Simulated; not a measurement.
# Zr2Gd2O4, revPBE with spin-orbit coupling: a self-consistent calculation at fixed positions

Program: an electronic-structure code (development build), plane waves with its own PAW datasets. The cell is a known structure type with other elements put in, at an estimated volume. It was generated, and needn't be a real material.

## Input

Lengths are in Å, energies in eV and positions fractional. Keys for the starting density, mixing and convergence are left out.

```yaml
crystal:
  lattice:
    - [1.619975, 2.805883, 0.0]
    - [-1.619975, 0.935298, 5.550006]
    - [3.23995, -1.870585, 5.550006]
  atoms:
    - { symbol: Zr, position: [0.0, 0.0, 0.5] }
    - { symbol: Zr, position: [0.5, 0.5, 0.0] }
    - { symbol: Gd, position: [0.0, 0.0, 0.0], spin: 7, spin_axis: [0.48407, -0.27948, 0.8292] }
    - { symbol: Gd, position: [0.5, 0.5, 0.5], spin: -7, spin_axis: [0.48407, -0.27948, 0.8292] }
    - { symbol: O, position: [0.0, 0.524, 0.262] }
    - { symbol: O, position: [0.5, 0.024, 0.762] }
    - { symbol: O, position: [0.0, 0.476, 0.738] }
    - { symbol: O, position: [0.5, 0.976, 0.238] }
kpoints:
  mp_grid: { grid: [6, 4, 4], shift: [0.5, 0.0, 0.5] }
magnetization:
  noncollinear: true
  spin_orbit: true
scf:
  occupations: { method: fermi_dirac }
hamiltonian:
  pseudopotentials: { kind: paw_fr }
  xc: revpbe
basis:
  ecutwfc: 420
```

## Result

- Free energy: -29362.2434 eV per cell, -3670.2804 eV per atom (its zero depends on the PAW datasets)
- Energy extrapolated to zero smearing: -29362.1884 eV per cell
- Valence electrons: 84
- k-points at the start of the run: 48
- Spin: spinor wavefunctions
- Total spin moment of the cell: about (0.0, 0.0, 0.0) μB

Electrons near each atom are the smooth valence density's integral over a sphere (radii in Å: Zr 1.40, Gd 1.40, O 0.95). The spheres may overlap, only waves up to 11 Å⁻¹ are summed, and the values aren't ionic charges. The spin moments are the program's own, under a smooth weight round each atom that overlaps its neighbours', so an atom can show some of a neighbour's spin and they needn't add up to the total.

| Atom | Electrons | Spin moment (x, y, z), μB |
|---|---|---|
| Zr 1 | 10.15 | 0.01, -0.01, 0.01 |
| Zr 2 | 10.15 | -0.01, 0.01, -0.01 |
| Gd 3 | 16.39 | 3.78, -2.18, 4.74 |
| Gd 4 | 16.39 | -3.78, 2.18, -4.74 |
| O 5 | 5.77 | -0.05, 0.03, -0.06 |
| O 6 | 5.77 | 0.05, -0.03, 0.06 |
| O 7 | 5.77 | -0.05, 0.03, -0.06 |
| O 8 | 5.77 | 0.05, -0.03, 0.06 |

Long-wave Fourier components of the smooth valence density, as its integral over the cell times exp(-iG·r), in electrons:

| h k l | d, Å | Re | Im |
|---|---|---|---|
| 0 1 1 | 5.550 | 15.8 | 0.00 |
| 0 2 2 | 2.775 | 15.5 | 0.00 |
| 1 0 -1 | 2.767 | 7.66 | 0.00 |
| 0 1 -1 | 2.767 | 7.65 | 0.00 |
| 1 0 1 | 2.767 | 7.66 | 0.00 |
| 1 1 0 | 2.659 | 12.7 | 0.00 |
| 0 0 2 | 2.659 | 12.8 | 0.00 |
| 1 -1 0 | 2.659 | 12.7 | 0.00 |
| 1 -1 -2 | 2.327 | 38.3 | 0.00 |
| 0 2 0 | 2.327 | 38.3 | 0.00 |
| 1 1 2 | 2.327 | 38.3 | 0.00 |
| 1 2 1 | 2.146 | 2.14 | 0.00 |
| 1 -2 -1 | 2.146 | 2.14 | 0.00 |
| 0 1 3 | 2.146 | 2.13 | 0.00 |

This state isn't known to be the ground state.
